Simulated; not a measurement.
# SiCu2Se4Cd, r2SCAN: a self-consistent calculation at fixed positions

Program: an electronic-structure code (development build), plane waves with its own PAW datasets. The cell is a known structure type with other elements put in, at an estimated volume. It was generated, and needn't be a real material.

## Input

Lengths are in Å, energies in eV and positions fractional. Keys for the starting density, mixing and convergence are left out.

```yaml
crystal:
  lattice:
    - [0.0, 5.788703, 0.0]
    - [5.788703, 0.0, 0.0]
    - [2.894352, 2.894352, -5.565592]
  atoms:
    - { symbol: Si, position: [0.5, 0.5, 0.0] }
    - { symbol: Cu, position: [0.25, 0.75, 0.5] }
    - { symbol: Cu, position: [0.75, 0.25, 0.5] }
    - { symbol: Se, position: [0.4042, 0.4042, 0.7326] }
    - { symbol: Se, position: [0.5958, 0.1368, 0.2674] }
    - { symbol: Se, position: [0.8632, 0.8632, 0.7326] }
    - { symbol: Se, position: [0.1368, 0.5958, 0.2674] }
    - { symbol: Cd, position: [0.0, 0.0, 0.0] }
kpoints:
  mp_grid: { grid: [4, 4, 3], shift: [0.0, 0.0, 0.5] }
magnetization:
  spin_polarized: false
scf:
  occupations: { method: methfessel_paxton, width: 0.0927 }
  lower_state_search: "off"
hamiltonian:
  pseudopotentials: { kind: paw }
  xc: r2scan
basis:
  ecutwfc: 500
```

## Result

- Free energy: -44085.8701 eV per cell, -5510.7338 eV per atom (its zero depends on the PAW datasets)
- Energy extrapolated to zero smearing: -44085.8701 eV per cell
- Valence electrons: 126
- k-points at the start of the run: 17
- Spin: not polarised

Electrons near each atom are the smooth valence density's integral over a sphere (radii in Å: Si 1.40, Cu 1.40, Se 1.40, Cd 1.40). The spheres may overlap, only waves up to 11 Å⁻¹ are summed, and the values aren't ionic charges.

| Atom | Electrons |
|---|---|
| Si 1 | 3.26 |
| Cu 2 | 18.55 |
| Cu 3 | 18.55 |
| Se 4 | 15.14 |
| Se 5 | 15.14 |
| Se 6 | 15.14 |
| Se 7 | 15.14 |
| Cd 8 | 18.67 |

Long-wave Fourier components of the smooth valence density, as the integral over the cell of the density times exp(-iG·r), in electrons:

| h k l | d, Å | Re | Im |
|---|---|---|---|
| 0 0 1 | 5.566 | -20.9 | 0.00 |
| 0 1 0 | 5.136 | 9.92 | 0.00 |
| 1 0 0 | 5.136 | 9.92 | 0.00 |
| 0 1 1 | 5.136 | 9.92 | 0.00 |
| 1 0 1 | 5.136 | 9.92 | 0.00 |
| 1 1 1 | 4.093 | -14.2 | 0.00 |
| 1 -1 0 | 4.093 | -14.2 | 0.00 |
| 1 1 0 | 3.297 | 45.7 | 45.1 |
| 1 1 2 | 3.297 | 45.7 | -45.1 |
| 1 -1 1 | 3.297 | 45.7 | 45.1 |
| 1 -1 -1 | 3.297 | 45.7 | -45.1 |
| 0 1 2 | 3.124 | 17.5 | 0.00 |
| 0 1 -1 | 3.124 | 17.5 | 0.00 |
| 1 0 2 | 3.124 | 17.5 | 0.00 |

This state isn't known to be the ground state.
